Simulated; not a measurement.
# KAl3Pb, PBE: a self-consistent calculation at fixed positions

Program: an electronic-structure code (development build), plane waves with its own PAW datasets. The cell is a known structure type with other elements put in, then strained and with its atoms displaced. It was generated, and needn't be a real material.

## Input

Lengths are in Å, energies in eV and positions fractional. Keys for the starting density, mixing and convergence are left out.

```yaml
crystal:
  lattice:
    - [4.486852, 0.091039, -0.017228]
    - [0.091039, 4.320402, 0.059157]
    - [-0.017228, 0.059157, 4.483577]
  atoms:
    - { symbol: K, position: [0.998021, 0.005031, 0.030649] }
    - { symbol: Al, position: [0.02671, 0.494257, 0.476686] }
    - { symbol: Al, position: [0.486037, 0.022573, 0.501352] }
    - { symbol: Al, position: [0.511872, 0.510036, 0.997717] }
    - { symbol: Pb, position: [0.474252, 0.48925, 0.492066] }
kpoints:
  mp_grid: { grid: [4, 4, 4], shift: [0.0, 0.5, 0.0] }
magnetization:
  spin_polarized: false
scf:
  occupations: { method: fermi_dirac }
  lower_state_search: "off"
hamiltonian:
  pseudopotentials: { kind: paw }
  xc: pbe
basis:
  ecutwfc: 420
```

## Result

- Free energy: -15040.3420 eV per cell, -3008.0684 eV per atom (its zero depends on the PAW datasets)
- Energy extrapolated to zero smearing: -15040.3029 eV per cell
- Valence electrons: 32
- k-points at the start of the run: 32
- Spin: not polarised

Electrons near each atom are the smooth valence density's integral over a sphere (radii in Å: K 1.40, Al 1.40, Pb 1.40). The spheres may overlap, only waves up to 11 Å⁻¹ are summed, and the values aren't ionic charges.

| Atom | Electrons |
|---|---|
| K 1 | 8.13 |
| Al 2 | 2.99 |
| Al 3 | 3.14 |
| Al 4 | 2.71 |
| Pb 5 | 13.43 |

Long-wave Fourier components of the smooth valence density, as its integral over the cell times exp(-iG·r), in electrons:

| h k l | d, Å | Re | Im |
|---|---|---|---|
| 1 0 0 | 4.484 | -4.84 | -1.83 |
| 0 0 1 | 4.482 | -5.07 | -1.97 |
| 0 1 0 | 4.316 | -4.69 | -1.04 |
| 1 0 -1 | 3.184 | 12.4 | 2.34 |
| 1 1 0 | 3.176 | 12.3 | 1.76 |
| 1 0 1 | 3.156 | 12.2 | 0.89 |
| 0 1 1 | 3.152 | 12.3 | 0.06 |
| 0 1 -1 | 3.068 | 12.2 | 1.03 |
| 1 -1 0 | 3.047 | 12.2 | 0.92 |
| 1 1 1 | 2.609 | -1.28 | -2.75 |
| 1 1 -1 | 2.575 | -1.45 | -0.55 |
| 1 -1 -1 | 2.550 | -1.66 | 0.66 |
| 1 -1 1 | 2.491 | -1.59 | -1.44 |
| 2 0 0 | 2.242 | 8.40 | 1.74 |

This state isn't known to be the ground state.
